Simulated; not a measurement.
# HoInAg2, r2SCAN: a self-consistent calculation at fixed positions

Program: an electronic-structure code (development build), plane waves with its own PAW datasets. The cell is strained, with displaced atoms. It was generated, and needn't be a real material.

## Input

Lengths are in Å, energies in eV and positions fractional. Keys for the starting density, mixing and convergence are left out.

```yaml
crystal:
  lattice:
    - [-0.105177, 3.512531, 3.449117]
    - [3.498356, 0.017806, 3.326134]
    - [3.627462, 3.518654, -0.1113]
  atoms:
    - { symbol: Ho, position: [0.905772, 0.080894, 0.004182], spin: 4.0 }
    - { symbol: In, position: [0.514607, 0.470256, 0.567967] }
    - { symbol: Ag, position: [0.132053, 0.287301, 0.269166] }
    - { symbol: Ag, position: [0.689295, 0.720123, 0.762462] }
kpoints:
  mp_grid: { grid: [4, 5, 4], shift: [0.0, 0.0, 0.5] }
magnetization:
  spin_polarized: true
  magnetic_field: 21.1
scf:
  occupations: { method: fermi_dirac }
hamiltonian:
  pseudopotentials: { kind: paw }
  xc: r2scan
basis:
  ecutwfc: 500
```

## Result

- Free energy: -32151.7282 eV per cell, -8037.9321 eV per atom (its zero depends on the PAW datasets)
- Energy extrapolated to zero smearing: -32151.6713 eV per cell
- Valence electrons: 72
- k-points at the start of the run: 40
- Spin: collinear
- Total spin moment of the cell: about 3.8 μB

Electrons near each atom are the smooth valence density's integral over a sphere (radii in Å: Ho 1.40, In 1.40, Ag 1.40). The spheres may overlap, only waves up to 11 Å⁻¹ are summed, and the values aren't ionic charges. The spin moments are the program's own, from other spheres that don't overlap.

| Atom | Electrons | Spin moment, μB |
|---|---|---|
| Ho 1 | 18.93 | 3.69 |
| In 2 | 11.64 | 0.00 |
| Ag 3 | 18.17 | 0.00 |
| Ag 4 | 18.28 | 0.00 |

Long-wave Fourier components of the smooth valence density, as its integral over the cell times exp(-iG·r), in electrons:

| h k l | d, Å | Re | Im |
|---|---|---|---|
| 0 0 1 | 4.157 | 6.80 | 3.60 |
| 1 0 0 | 4.148 | 8.46 | 12.8 |
| 1 1 1 | 3.986 | 8.38 | 4.61 |
| 0 1 0 | 3.960 | -1.63 | -9.30 |
| 0 1 1 | 3.609 | -5.97 | -6.42 |
| 1 0 1 | 3.507 | -4.81 | -8.62 |
| 1 1 0 | 3.438 | -0.69 | -12.2 |
| 1 0 -1 | 2.576 | 33.1 | 22.5 |
| 1 1 2 | 2.524 | 36.8 | 3.29 |
| 1 -1 0 | 2.506 | 28.0 | 19.7 |
| 2 1 1 | 2.459 | 26.1 | 22.2 |
| 0 1 -1 | 2.450 | 35.9 | -0.19 |
| 1 2 1 | 2.411 | 34.5 | 2.35 |
| 0 1 2 | 2.206 | 9.32 | -3.29 |

This state isn't known to be the ground state. An open f shell has many self-consistent states, and a run often ends in a higher one.
